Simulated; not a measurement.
# SrBr2, a composed functional with spin-orbit coupling: a self-consistent calculation at fixed positions

Program: an electronic-structure code (development build), plane waves with its own PAW datasets. The cell is a known structure type with other elements put in, then strained and with its atoms displaced. It was generated, and needn't be a real material.

## Input

Lengths are in Å, energies in eV and positions fractional. Keys for the starting density, mixing and convergence are left out.

```yaml
crystal:
  lattice:
    - [4.167653, 0.005861, -0.025877]
    - [-2.078751, 3.596999, 0.02375]
    - [-0.045575, -2.379595, 6.702965]
  atoms:
    - { symbol: Sr, position: [0.046342, 0.029817, 0.014598] }
    - { symbol: Br, position: [0.226293, 0.508753, 0.756851] }
    - { symbol: Br, position: [0.752701, 0.477461, 0.263579] }
kpoints:
  mp_grid: { grid: [3, 3, 2], shift: [0, 0, 0] }
magnetization:
  noncollinear: true
  spin_orbit: true
scf:
  occupations: { method: fermi_dirac }
hamiltonian:
  pseudopotentials: { kind: paw_fr }
  xc:
    exchange: pbe
    correlation: pbe
    exx: { coeff: 0.499, omega: 0.225 }
basis:
  ecutwfc: 420
```

## Result

The hybrid ran on the mesh above. Its free energy and density were then corrected to a 5×5×3 mesh, by adding the change that a PBE run showed between the two meshes.

- Free energy: -9123.9813 eV per cell, -3041.3271 eV per atom (its zero depends on the PAW datasets)
- Valence electrons: 24
- k-points at the start of the run: 10
- Spin: spinor wavefunctions, with every site's spin moment under 0.01 μB

Electrons near each atom are the smooth valence density's integral over a sphere (radii in Å: Sr 1.40, Br 1.40). The spheres may overlap, only waves up to 11 Å⁻¹ are summed, and the values aren't ionic charges.

| Atom | Electrons |
|---|---|
| Sr 1 | 8.08 |
| Br 2 | 6.19 |
| Br 3 | 6.20 |

Long-wave Fourier components of the smooth valence density, as its integral over the cell times exp(-iG·r), in electrons:

| h k l | d, Å | Re | Im |
|---|---|---|---|
| 0 0 1 | 6.710 | 7.80 | -0.71 |
| 1 -1 0 | 3.554 | 4.07 | -0.61 |
| 1 0 0 | 3.550 | 5.87 | -1.55 |
| 0 1 -1 | 3.540 | 6.34 | -0.44 |
| 1 0 -1 | 3.408 | -1.88 | -2.00 |
| 0 1 0 | 3.396 | -1.87 | -1.31 |
| 1 -1 1 | 3.377 | -1.79 | -0.74 |
| 0 0 2 | 3.355 | -1.76 | -0.07 |
| 1 -1 -1 | 2.949 | 10.1 | 0.43 |
| 1 0 1 | 2.923 | 9.73 | -1.66 |
| 0 1 -2 | 2.920 | 9.94 | 0.94 |
| 1 0 -2 | 2.699 | 3.71 | -0.52 |
| 0 1 1 | 2.692 | 3.38 | -1.11 |
| 1 -1 2 | 2.666 | 4.66 | -1.22 |

This state isn't known to be the ground state.
